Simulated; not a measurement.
# S8In5Cs, a composed functional: a self-consistent calculation at fixed positions

Program: an electronic-structure code (development build), plane waves with its own PAW datasets. The cell is a known structure type with other elements put in, at an estimated volume. It was generated, and needn't be a real material.

## Input

Lengths are in Å, energies in eV and positions fractional. Keys for the starting density, mixing and convergence are left out.

```yaml
crystal:
  lattice:
    - [0.0, 3.781406, 0.0]
    - [9.778274, -1.890703, 0.0]
    - [2.405974, 0.0, -9.223475]
  atoms:
    - { symbol: S, position: [0.2406, 0.4812, 0.8409] }
    - { symbol: S, position: [0.7594, 0.5188, 0.1591] }
    - { symbol: In, position: [0.0, 0.0, 0.0] }
    - { symbol: In, position: [0.2947, 0.5894, 0.3356] }
    - { symbol: In, position: [0.7053, 0.4106, 0.6644] }
    - { symbol: S, position: [0.5749, 0.1498, 0.8441] }
    - { symbol: S, position: [0.4251, 0.8502, 0.1559] }
    - { symbol: In, position: [0.3408, 0.6816, 0.9839] }
    - { symbol: In, position: [0.6592, 0.3184, 0.0161] }
    - { symbol: Cs, position: [0.5, 0.0, 0.5] }
    - { symbol: S, position: [0.1712, 0.3424, 0.5111] }
    - { symbol: S, position: [0.8288, 0.6576, 0.4889] }
    - { symbol: S, position: [0.0885, 0.177, 0.166] }
    - { symbol: S, position: [0.9115, 0.823, 0.834] }
kpoints:
  mp_grid: { grid: [5, 2, 2], shift: [0.0, 0.5, 0.0] }
magnetization:
  spin_polarized: false
scf:
  occupations: { method: fermi_dirac }
  lower_state_search: "off"
hamiltonian:
  pseudopotentials: { kind: paw }
  xc: { exchange: r2scan, correlation: pbesol }
basis:
  ecutwfc: 500
```

## Result

- Free energy: -41081.9193 eV per cell, -2934.4228 eV per atom (its zero depends on the PAW datasets)
- Energy extrapolated to zero smearing: -41081.9193 eV per cell
- Valence electrons: 122
- k-points at the start of the run: 10
- Spin: not polarised

Electrons near each atom are the smooth valence density's integral over a sphere (radii in Å: S 1.32, In 1.40, Cs 1.40). The spheres may overlap, only waves up to 11 Å⁻¹ are summed, and the values aren't ionic charges.

| Atom | Electrons |
|---|---|
| S 1 | 5.39 |
| S 2 | 5.39 |
| In 3 | 11.37 |
| In 4 | 11.34 |
| In 5 | 11.34 |
| S 6 | 5.42 |
| S 7 | 5.42 |
| In 8 | 11.36 |
| In 9 | 11.36 |
| Cs 10 | 6.68 |
| S 11 | 5.38 |
| S 12 | 5.38 |
| S 13 | 5.39 |
| S 14 | 5.39 |

Long-wave Fourier components of the smooth valence density, as its integral over the cell times exp(-iG·r), in electrons:

| h k l | d, Å | Re | Im |
|---|---|---|---|
| 0 1 0 | 9.462 | -16.2 | 0.00 |
| 0 0 1 | 9.223 | 22.5 | 0.00 |
| 0 1 1 | 7.638 | 19.9 | 0.00 |
| 0 1 -1 | 5.902 | 2.14 | 0.00 |
| 0 2 0 | 4.731 | 7.80 | 0.00 |
| 0 2 1 | 4.721 | -24.3 | 0.00 |
| 0 1 2 | 4.631 | -3.19 | 0.00 |
| 0 0 2 | 4.612 | 22.7 | 0.00 |
| 0 2 -1 | 3.835 | 5.79 | 0.00 |
| 0 2 2 | 3.819 | 13.0 | 0.00 |
| 0 1 -2 | 3.786 | 20.6 | 0.00 |
| 1 0 0 | 3.708 | -6.13 | 0.00 |
| 1 -1 0 | 3.708 | -6.13 | 0.00 |
| 1 0 1 | 3.501 | -9.73 | 0.00 |

This state isn't known to be the ground state.
